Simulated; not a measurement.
# Si4Nb4, PBE: a self-consistent calculation at fixed positions

Program: an electronic-structure code (development build), plane waves with its own PAW datasets. The cell is a known structure type with other elements put in, then strained and with its atoms displaced. It was generated, and needn't be a real material.

## Input

Lengths are in Å, energies in eV and positions fractional. Keys for the starting density, mixing and convergence are left out.

```yaml
crystal:
  lattice:
    - [7.653811, -0.180116, 0.119684]
    - [-0.088603, 3.585205, -0.031009]
    - [0.086957, -0.0458, 5.527815]
  atoms:
    - { symbol: Si, position: [0.015352, 0.214564, 0.645855] }
    - { symbol: Si, position: [0.42279, 0.787647, 0.146747] }
    - { symbol: Si, position: [0.535374, 0.248938, 0.911517] }
    - { symbol: Si, position: [0.021521, 0.746092, 0.359042] }
    - { symbol: Nb, position: [0.160042, 0.257327, 0.099767] }
    - { symbol: Nb, position: [0.340325, 0.754011, 0.625513] }
    - { symbol: Nb, position: [0.68987, 0.267693, 0.333798] }
    - { symbol: Nb, position: [0.789882, 0.797537, 0.878499] }
kpoints:
  mp_grid: { grid: [3, 5, 3], shift: [0.0, 0.0, 0.0] }
magnetization:
  spin_polarized: false
scf:
  occupations: { method: fermi_dirac }
  lower_state_search: "off"
hamiltonian:
  pseudopotentials: { kind: paw }
  xc: pbe
basis:
  ecutwfc: 420
```

## Result

- Free energy: -20752.0799 eV per cell, -2594.0100 eV per atom (its zero depends on the PAW datasets)
- Energy extrapolated to zero smearing: -20751.9683 eV per cell
- Valence electrons: 68
- k-points at the start of the run: 23
- Spin: not polarised

Electrons near each atom are the smooth valence density's integral over a sphere (radii in Å: Si 1.40, Nb 1.40). The spheres may overlap, only waves up to 11 Å⁻¹ are summed, and the values aren't ionic charges.

| Atom | Electrons |
|---|---|
| Si 1 | 3.51 |
| Si 2 | 3.63 |
| Si 3 | 3.73 |
| Si 4 | 3.65 |
| Nb 5 | 11.32 |
| Nb 6 | 11.06 |
| Nb 7 | 11.03 |
| Nb 8 | 11.18 |

Long-wave Fourier components of the smooth valence density, as its integral over the cell times exp(-iG·r), in electrons:

| h k l | d, Å | Re | Im |
|---|---|---|---|
| 1 0 0 | 7.644 | -1.01 | 0.87 |
| 0 0 1 | 5.525 | 4.06 | -1.25 |
| 1 0 1 | 4.545 | 6.32 | 0.02 |
| 1 0 -1 | 4.414 | 4.25 | 2.96 |
| 2 0 0 | 3.822 | -14.5 | -1.92 |
| 0 1 0 | 3.582 | 2.13 | -0.34 |
| 1 -1 0 | 3.305 | -0.37 | 4.67 |
| 2 0 1 | 3.190 | -16.5 | -4.54 |
| 1 1 0 | 3.185 | 1.36 | -1.88 |
| 2 0 -1 | 3.099 | 11.3 | -4.20 |
| 0 1 -1 | 3.027 | 17.5 | -5.03 |
| 0 1 1 | 2.984 | -14.3 | -0.22 |
| 1 -1 1 | 2.872 | 11.4 | 5.18 |
| 1 -1 -1 | 2.802 | 17.7 | -0.94 |

This state isn't known to be the ground state.
